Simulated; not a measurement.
# Te2Ag2Cs2C4H6, PBE: a self-consistent calculation at fixed positions

Program: an electronic-structure code (development build), plane waves with its own PAW datasets. The cell is a stack of two films. It was generated, and needn't be a real material.

## Input

Lengths are in Å, energies in eV and positions fractional. Keys for the starting density, mixing and convergence are left out.

```yaml
crystal:
  lattice:
    - [6.147724, -0.005109, -0.018919]
    - [-0.039978, 5.165923, 0.017448]
    - [-0.037466, 0.040893, 12.122971]
  atoms:
    - { symbol: Te, position: [0.578817, 0.387077, 0.519514] }
    - { symbol: Te, position: [0.079889, 0.387652, 0.131946] }
    - { symbol: Ag, position: [0.329047, 0.384594, 0.326654] }
    - { symbol: Ag, position: [0.827669, 0.388655, 0.328006] }
    - { symbol: Cs, position: [0.578824, 0.885411, 0.136035] }
    - { symbol: Cs, position: [0.079917, 0.886429, 0.518483] }
    - { symbol: C, position: [0.653827, 0.066835, 0.824475] }
    - { symbol: C, position: [0.491828, 0.910842, 0.825458] }
    - { symbol: C, position: [0.848235, 0.263098, 0.824616] }
    - { symbol: C, position: [0.290947, 0.716095, 0.827711] }
    - { symbol: H, position: [0.956824, 0.224172, 0.749458] }
    - { symbol: H, position: [0.190909, 0.748287, 0.899372] }
    - { symbol: H, position: [0.952734, 0.236847, 0.893173] }
    - { symbol: H, position: [0.347204, 0.505568, 0.826833] }
    - { symbol: H, position: [0.190655, 0.743889, 0.756736] }
    - { symbol: H, position: [0.792777, 0.466443, 0.822293] }
kpoints:
  mp_grid: { grid: [3, 4, 2], shift: [0.0, 0.5, 0.5] }
magnetization:
  spin_polarized: false
scf:
  occupations: { method: fermi_dirac }
  lower_state_search: "off"
hamiltonian:
  pseudopotentials: { kind: paw }
  xc: pbe
basis:
  ecutwfc: 420
```

## Result

- Free energy: -41583.7463 eV per cell, -2598.9841 eV per atom (its zero depends on the PAW datasets)
- Energy extrapolated to zero smearing: -41583.7462 eV per cell
- Valence electrons: 110
- k-points at the start of the run: 12
- Spin: not polarised

Electrons near each atom are the smooth valence density's integral over a sphere (radii in Å: Te 1.40, Ag 1.40, Cs 1.40, C 1.06, H 0.66). The spheres may overlap, only waves up to 11 Å⁻¹ are summed, and the values aren't ionic charges.

| Atom | Electrons |
|---|---|
| Te 1 | 14.08 |
| Te 2 | 14.08 |
| Ag 3 | 17.98 |
| Ag 4 | 17.97 |
| Cs 5 | 6.68 |
| Cs 6 | 6.68 |
| C 7 | 4.28 |
| C 8 | 4.26 |
| C 9 | 4.50 |
| C 10 | 4.49 |
| H 11 | 0.80 |
| H 12 | 0.88 |
| H 13 | 0.91 |
| H 14 | 0.80 |
| H 15 | 0.91 |
| H 16 | 0.84 |

Long-wave Fourier components of the smooth valence density, as its integral over the cell times exp(-iG·r), in electrons:

| h k l | d, Å | Re | Im |
|---|---|---|---|
| 0 0 1 | 12.123 | -15.4 | -29.0 |
| 1 0 0 | 6.147 | -2.62 | 1.16 |
| 0 0 2 | 6.061 | -11.8 | 17.3 |
| 1 0 -1 | 5.496 | 14.0 | 1.96 |
| 1 0 1 | 5.469 | 5.55 | -13.2 |
| 0 1 0 | 5.166 | -32.4 | -30.5 |
| 0 1 1 | 4.764 | -6.95 | 39.0 |
| 0 1 -1 | 4.741 | 35.6 | -16.2 |
| 1 0 -2 | 4.329 | -0.92 | 9.56 |
| 1 0 2 | 4.303 | -8.46 | -4.32 |
| 0 0 3 | 4.041 | -13.0 | -2.63 |
| 1 -1 0 | 3.972 | -11.6 | 6.29 |
| 0 1 2 | 3.945 | 16.4 | -2.78 |
| 1 1 0 | 3.938 | 4.21 | -1.72 |

This state isn't known to be the ground state.
